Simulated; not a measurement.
# Au6Ga6Mg6, PBE: a self-consistent calculation at fixed positions

Program: an electronic-structure code (development build), plane waves with its own PAW datasets. The cell is a slab in vacuum. It was generated, and needn't be a real material.

## Input

Lengths are in Å, energies in eV and positions fractional. Keys for the starting density, mixing and convergence are left out.

```yaml
crystal:
  lattice:
    - [3.362331, 0.0, 0.0]
    - [0.129766, -7.389048, 0.0]
    - [0.0, 0.0, 20.235019]
  atoms:
    - { symbol: Au, position: [0.008139, 0.579657, 0.27182] }
    - { symbol: Au, position: [0.021871, 0.085334, 0.591166] }
    - { symbol: Au, position: [0.493132, 0.583032, 0.060015] }
    - { symbol: Au, position: [0.52296, 0.082351, 0.376585] }
    - { symbol: Au, position: [0.513318, 0.077744, 0.163528] }
    - { symbol: Au, position: [0.528921, 0.596322, 0.483359] }
    - { symbol: Ga, position: [0.496897, 0.932656, 0.047287] }
    - { symbol: Ga, position: [0.521443, 0.442375, 0.358216] }
    - { symbol: Ga, position: [0.505472, 0.437613, 0.182804] }
    - { symbol: Ga, position: [0.508753, 0.956106, 0.499588] }
    - { symbol: Ga, position: [0.514451, 0.863882, 0.270143] }
    - { symbol: Ga, position: [0.533008, 0.37163, 0.588785] }
    - { symbol: Mg, position: [0.034794, 0.774462, 0.151444] }
    - { symbol: Mg, position: [0.997556, 0.283007, 0.469226] }
    - { symbol: Mg, position: [0.013558, 0.266683, 0.077128] }
    - { symbol: Mg, position: [0.016262, 0.769886, 0.394081] }
    - { symbol: Mg, position: [0.998306, 0.195944, 0.270156] }
    - { symbol: Mg, position: [0.006031, 0.709188, 0.586814] }
kpoints:
  mp_grid: { grid: [5, 3, 1], shift: [0.5, 0.5, 0.0] }
magnetization:
  spin_polarized: false
scf:
  occupations: { method: fermi_dirac }
  lower_state_search: "off"
hamiltonian:
  pseudopotentials: { kind: paw }
  xc: pbe
basis:
  ecutwfc: 420
```

## Result

- Free energy: -113141.5902 eV per cell, -6285.6439 eV per atom (its zero depends on the PAW datasets)
- Energy extrapolated to zero smearing: -113141.4570 eV per cell
- Valence electrons: 252
- k-points at the start of the run: 8
- Spin: not polarised

Electrons near each atom are the smooth valence density's integral over a sphere (radii in Å: Au 1.40, Ga 1.40, Mg 1.40). The spheres may overlap, only waves up to 11 Å⁻¹ are summed, and the values aren't ionic charges.

| Atom | Electrons |
|---|---|
| Au 1 | 18.07 |
| Au 2 | 17.86 |
| Au 3 | 17.84 |
| Au 4 | 17.96 |
| Au 5 | 18.03 |
| Au 6 | 17.97 |
| Ga 7 | 11.87 |
| Ga 8 | 12.06 |
| Ga 9 | 12.04 |
| Ga 10 | 12.04 |
| Ga 11 | 12.04 |
| Ga 12 | 11.88 |
| Mg 13 | 9.02 |
| Mg 14 | 8.97 |
| Mg 15 | 8.90 |
| Mg 16 | 9.01 |
| Mg 17 | 8.99 |
| Mg 18 | 8.89 |

Long-wave Fourier components of the smooth valence density, as its integral over the cell times exp(-iG·r), in electrons:

| h k l | d, Å | Re | Im |
|---|---|---|---|
| 0 0 1 | 20.235 | -51.8 | -103 |
| 0 0 2 | 10.117 | 26.8 | -40.4 |
| 0 1 0 | 7.389 | 0.98 | 1.30 |
| 0 1 1 | 6.941 | 2.59 | 11.9 |
| 0 1 -1 | 6.941 | -8.79 | 2.65 |
| 0 0 3 | 6.745 | -12.1 | 2.73 |
| 0 1 2 | 5.967 | -4.28 | -0.54 |
| 0 1 -2 | 5.967 | 7.44 | 9.98 |
| 0 0 4 | 5.059 | -8.25 | -37.8 |
| 0 1 3 | 4.982 | 2.48 | 0.38 |
| 0 1 -3 | 4.982 | -6.36 | 0.17 |
| 0 1 4 | 4.174 | -11.6 | 28.4 |
| 0 1 -4 | 4.174 | -20.4 | 17.6 |
| 0 0 5 | 4.047 | 10.2 | -10.5 |

This state isn't known to be the ground state.
